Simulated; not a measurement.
# Ni4Si2O8, LDA: a self-consistent calculation at fixed positions

Program: an electronic-structure code (development build), plane waves with its own PAW datasets. The cell is strained, with displaced atoms. It was generated, and needn't be a real material.

## Input

Lengths are in Å, energies in eV and positions fractional. Keys for the starting density, mixing and convergence are left out.

```yaml
crystal:
  lattice:
    - [-0.006237, 3.93394, 4.077433]
    - [3.87998, 0.102544, 3.968653]
    - [4.030649, 3.975829, -0.048125]
  atoms:
    - { symbol: Ni, position: [0.510822, 0.491751, 0.49574] }
    - { symbol: Ni, position: [0.982705, 0.497861, 0.511603] }
    - { symbol: Ni, position: [0.502485, 0.49172, 0.003845] }
    - { symbol: Ni, position: [0.514704, 0.983559, 0.499045] }
    - { symbol: Si, position: [0.124732, 0.126344, 0.127052] }
    - { symbol: Si, position: [0.871153, 0.883288, 0.871444] }
    - { symbol: O, position: [0.24161, 0.240735, 0.24504] }
    - { symbol: O, position: [0.234334, 0.754476, 0.756087] }
    - { symbol: O, position: [0.23556, 0.264897, 0.764674] }
    - { symbol: O, position: [0.746753, 0.234798, 0.761356] }
    - { symbol: O, position: [0.781896, 0.247917, 0.240836] }
    - { symbol: O, position: [0.754386, 0.751, 0.756625] }
    - { symbol: O, position: [0.236744, 0.76319, 0.244954] }
    - { symbol: O, position: [0.755461, 0.761348, 0.225771] }
kpoints:
  mp_grid: { grid: [4, 4, 4], shift: [0.0, 0.0, 0.0] }
magnetization:
  spin_polarized: false
scf:
  occupations: { method: gaussian, width: 0.0523 }
  lower_state_search: "off"
hamiltonian:
  pseudopotentials: { kind: paw }
  xc: lda
basis:
  ecutwfc: 420
```

## Result

- Free energy: -28751.3193 eV per cell, -2053.6657 eV per atom (its zero depends on the PAW datasets)
- Energy extrapolated to zero smearing: -28751.3020 eV per cell
- Valence electrons: 128
- k-points at the start of the run: 36
- Spin: not polarised

Electrons near each atom are the smooth valence density's integral over a sphere (radii in Å: Ni 1.38, Si 1.40, O 0.95). The spheres may overlap, only waves up to 11 Å⁻¹ are summed, and the values aren't ionic charges.

| Atom | Electrons |
|---|---|
| Ni 1 | 18.04 |
| Ni 2 | 18.07 |
| Ni 3 | 18.02 |
| Ni 4 | 18.00 |
| Si 5 | 7.37 |
| Si 6 | 7.05 |
| O 7 | 5.83 |
| O 8 | 5.78 |
| O 9 | 5.76 |
| O 10 | 5.90 |
| O 11 | 5.86 |
| O 12 | 5.81 |
| O 13 | 5.82 |
| O 14 | 5.81 |

Long-wave Fourier components of the smooth valence density, as its integral over the cell times exp(-iG·r), in electrons:

| h k l | d, Å | Re | Im |
|---|---|---|---|
| 0 0 1 | 4.674 | -25.7 | 0.26 |
| 1 0 0 | 4.605 | -25.3 | 4.41 |
| 1 1 1 | 4.602 | 25.4 | 1.11 |
| 0 1 0 | 4.443 | -26.8 | -0.29 |
| 1 1 0 | 4.044 | 0.06 | -1.56 |
| 0 1 1 | 3.954 | -0.06 | -2.69 |
| 1 0 1 | 3.901 | -0.13 | -2.10 |
| 1 0 -1 | 2.885 | 2.06 | -3.73 |
| 2 1 1 | 2.831 | -2.04 | 1.10 |
| 1 1 2 | 2.830 | -1.83 | 0.85 |
| 0 1 -1 | 2.785 | 1.69 | -0.01 |
| 1 2 1 | 2.773 | -1.52 | 3.06 |
| 1 -1 0 | 2.727 | 1.63 | -0.26 |
| 2 1 0 | 2.455 | -24.5 | -3.26 |

This state isn't known to be the ground state.
